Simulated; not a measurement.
# O4AsB, a composed functional: a self-consistent calculation at fixed positions

Program: an electronic-structure code (development build), plane waves with its own PAW datasets. The cell is strained, with displaced atoms. It was generated, and needn't be a real material.

## Input

Lengths are in Å, energies in eV and positions fractional. Keys for the starting density, mixing and convergence are left out.

```yaml
crystal:
  lattice:
    - [-0.086105, 4.63376, -0.020031]
    - [4.596566, -0.086105, -0.029805]
    - [2.277969, 2.289109, -3.493272]
  atoms:
    - { symbol: O, position: [0.401774, 0.287647, 0.745797] }
    - { symbol: O, position: [0.684112, 0.122996, 0.271294] }
    - { symbol: O, position: [0.84779, 0.976309, 0.733778] }
    - { symbol: O, position: [0.064029, 0.622736, 0.24503] }
    - { symbol: As, position: [0.997413, 0.009155, 0.007845] }
    - { symbol: B, position: [0.74172, 0.266078, 0.487983] }
kpoints:
  mp_grid: { grid: [5, 5, 5], shift: [0.5, 0.5, 0.0] }
magnetization:
  spin_polarized: false
scf:
  occupations: { method: fermi_dirac, width: 0.1411 }
  lower_state_search: "off"
hamiltonian:
  pseudopotentials: { kind: paw }
  xc: { exchange: { pbe: 0.37, rpw86: 0.63 }, correlation: pbesol }
basis:
  ecutwfc: 420
```

## Result

- Free energy: -7329.4912 eV per cell, -1221.5819 eV per atom (its zero depends on the PAW datasets)
- Energy extrapolated to zero smearing: -7329.4912 eV per cell
- Valence electrons: 42
- k-points at the start of the run: 63
- Spin: not polarised

Electrons near each atom are the smooth valence density's integral over a sphere (radii in Å: O 0.95, As 1.40, B 1.15). The spheres may overlap, only waves up to 11 Å⁻¹ are summed, and the values aren't ionic charges.

| Atom | Electrons |
|---|---|
| O 1 | 5.90 |
| O 2 | 5.82 |
| O 3 | 5.75 |
| O 4 | 5.76 |
| As 5 | 16.24 |
| B 6 | 3.89 |

Long-wave Fourier components of the smooth valence density, as its integral over the cell times exp(-iG·r), in electrons:

| h k l | d, Å | Re | Im |
|---|---|---|---|
| 1 0 1 | 3.868 | 12.9 | -6.73 |
| 0 1 1 | 3.854 | 14.1 | 4.77 |
| 1 0 0 | 3.836 | 12.3 | 5.50 |
| 0 1 0 | 3.807 | 14.6 | -6.21 |
| 0 0 1 | 3.468 | 8.14 | -0.54 |
| 1 -1 0 | 3.324 | 7.11 | 0.94 |
| 1 1 1 | 3.202 | 8.58 | -1.38 |
| 1 -1 -1 | 2.404 | 9.22 | -11.8 |
| 1 -1 1 | 2.396 | 8.87 | 12.3 |
| 1 1 2 | 2.371 | 9.03 | -14.4 |
| 1 1 0 | 2.335 | 9.06 | 13.1 |
| 2 0 1 | 2.316 | -2.69 | -0.28 |
| 0 2 1 | 2.297 | -1.36 | -1.18 |
| 0 1 2 | 2.076 | 5.73 | 1.17 |

This state isn't known to be the ground state.
